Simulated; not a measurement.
# Mo6CsSe8, r2SCAN: a self-consistent calculation at fixed positions

Program: an electronic-structure code (development build), plane waves with its own PAW datasets. The cell is a known structure type with other elements put in, at an estimated volume. It was generated, and needn't be a real material.

## Input

Lengths are in Å, energies in eV and positions fractional. Keys for the starting density, mixing and convergence are left out.

```yaml
crystal:
  lattice:
    - [4.983903, 2.87746, 4.066817]
    - [-4.983903, 2.87746, 4.066817]
    - [0.0, -5.754919, 4.066817]
  atoms:
    - { symbol: Mo, position: [0.4154, 0.5592, 0.2329] }
    - { symbol: Mo, position: [0.2329, 0.4154, 0.5592] }
    - { symbol: Mo, position: [0.5592, 0.2329, 0.4154] }
    - { symbol: Mo, position: [0.5846, 0.4408, 0.7671] }
    - { symbol: Mo, position: [0.7671, 0.5846, 0.4408] }
    - { symbol: Mo, position: [0.4408, 0.7671, 0.5846] }
    - { symbol: Cs, position: [0.0, 0.0, 0.0] }
    - { symbol: Se, position: [0.7559, 0.3755, 0.1187] }
    - { symbol: Se, position: [0.1187, 0.7559, 0.3755] }
    - { symbol: Se, position: [0.3755, 0.1187, 0.7559] }
    - { symbol: Se, position: [0.2441, 0.6245, 0.8813] }
    - { symbol: Se, position: [0.8813, 0.2441, 0.6245] }
    - { symbol: Se, position: [0.6245, 0.8813, 0.2441] }
    - { symbol: Se, position: [0.2288, 0.2288, 0.2288] }
    - { symbol: Se, position: [0.7712, 0.7712, 0.7712] }
kpoints:
  mp_grid: { grid: [3, 3, 3], shift: [0.5, 0.5, 0.5] }
magnetization:
  spin_polarized: false
scf:
  occupations: { method: fermi_dirac, width: 0.0238 }
  lower_state_search: "off"
hamiltonian:
  pseudopotentials: { kind: paw }
  xc: r2scan
basis:
  ecutwfc: 500
```

## Result

- Free energy: -79322.9165 eV per cell, -5288.1944 eV per atom (its zero depends on the PAW datasets)
- Energy extrapolated to zero smearing: -79322.9051 eV per cell
- Valence electrons: 221
- k-points at the start of the run: 6
- Spin: not polarised

Electrons near each atom are the smooth valence density's integral over a sphere (radii in Å: Mo 1.40, Cs 1.40, Se 1.40). The spheres may overlap, only waves up to 11 Å⁻¹ are summed, and the values aren't ionic charges.

| Atom | Electrons |
|---|---|
| Mo 1 | 12.45 |
| Mo 2 | 12.45 |
| Mo 3 | 12.45 |
| Mo 4 | 12.45 |
| Mo 5 | 12.45 |
| Mo 6 | 12.45 |
| Cs 7 | 6.86 |
| Se 8 | 15.07 |
| Se 9 | 15.07 |
| Se 10 | 15.07 |
| Se 11 | 15.07 |
| Se 12 | 15.07 |
| Se 13 | 15.07 |
| Se 14 | 15.11 |
| Se 15 | 15.11 |

Long-wave Fourier components of the smooth valence density, as its integral over the cell times exp(-iG·r), in electrons:

| h k l | d, Å | Re | Im |
|---|---|---|---|
| 0 0 1 | 7.047 | -28.8 | 0.00 |
| 0 1 0 | 7.047 | -28.8 | 0.00 |
| 1 0 0 | 7.047 | -28.8 | 0.00 |
| 0 1 -1 | 4.984 | 6.96 | 0.00 |
| 1 0 -1 | 4.984 | 6.96 | 0.00 |
| 1 -1 0 | 4.984 | 6.96 | 0.00 |
| 0 1 1 | 4.982 | 4.34 | 0.00 |
| 1 0 1 | 4.982 | 4.34 | 0.00 |
| 1 1 0 | 4.982 | 4.34 | 0.00 |
| 1 1 -1 | 4.069 | 7.43 | 0.00 |
| 1 -1 1 | 4.069 | 7.43 | 0.00 |
| 1 -1 -1 | 4.069 | 7.43 | 0.00 |
| 1 1 1 | 4.067 | 9.93 | 0.00 |
| 0 0 2 | 3.523 | -36.5 | 0.00 |

This state isn't known to be the ground state.
